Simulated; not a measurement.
# GdPbAu, PBE +U: a self-consistent calculation at fixed positions

Program: an electronic-structure code (development build), plane waves with its own PAW datasets. The cell is strained, with displaced atoms. It was generated, and needn't be a real material.

## Input

Lengths are in Å, energies in eV and positions fractional. Keys for the starting density, mixing and convergence are left out.

```yaml
crystal:
  lattice:
    - [-0.104519, 3.467898, 3.456544]
    - [3.27164, -0.021641, 3.373666]
    - [3.251156, 3.364536, -0.001157]
  atoms:
    - { symbol: Gd, position: [0.456525, 0.499694, 0.535335] }
    - { symbol: Pb, position: [0.995701, 0.963159, 0.104428] }
    - { symbol: Au, position: [0.245097, 0.25371, 0.237633] }
kpoints:
  mp_grid: { grid: [5, 5, 5], shift: [0.5, 0.0, 0.5] }
magnetization:
  spin_polarized: false
scf:
  occupations: { method: fermi_dirac, width: 0.0843 }
hamiltonian:
  pseudopotentials: { kind: paw }
  xc: pbe
  hubbard:
    projectors: all-electron-ortho-atomic
    sites: [{ species: Gd, l: f, u: 4.96, j: 0.93 }]
basis:
  ecutwfc: 420
```

## Result

- Free energy: -34382.2910 eV per cell, -11460.7637 eV per atom (its zero depends on the PAW datasets)
- Energy extrapolated to zero smearing: -34382.2582 eV per cell
- Valence electrons: 51
- k-points at the start of the run: 63
- Spin: not polarised

Electrons near each atom are the smooth valence density's integral over a sphere (radii in Å: Gd 1.40, Pb 1.40, Au 1.40). The spheres may overlap, only waves up to 11 Å⁻¹ are summed, and the values aren't ionic charges.

| Atom | Electrons |
|---|---|
| Gd 1 | 16.03 |
| Pb 2 | 12.21 |
| Au 3 | 18.07 |

Eigenvalues of the Hubbard occupation matrices (for one spin):

- Gd 1 4f: 0.00 0.00 0.00 0.96 0.97 0.98 0.98

Long-wave Fourier components of the smooth valence density, as its integral over the cell times exp(-iG·r), in electrons:

| h k l | d, Å | Re | Im |
|---|---|---|---|
| 1 0 0 | 4.020 | -2.47 | -17.6 |
| 0 1 0 | 3.892 | -3.92 | -12.0 |
| 0 0 1 | 3.861 | -3.84 | -16.9 |
| 1 1 1 | 3.856 | -5.23 | 9.70 |
| 1 0 1 | 3.425 | 5.65 | -5.79 |
| 1 1 0 | 3.414 | 6.49 | 5.27 |
| 0 1 1 | 3.311 | 6.01 | -6.60 |
| 2 1 1 | 2.446 | 23.0 | 1.80 |
| 1 -1 0 | 2.425 | 23.2 | 1.67 |
| 1 0 -1 | 2.406 | 21.2 | 7.24 |
| 0 1 -1 | 2.390 | 20.9 | 5.33 |
| 1 2 1 | 2.349 | 22.6 | 0.11 |
| 1 1 2 | 2.338 | 19.6 | -4.68 |
| 2 0 1 | 2.098 | -4.15 | 2.56 |

This state isn't known to be the ground state.
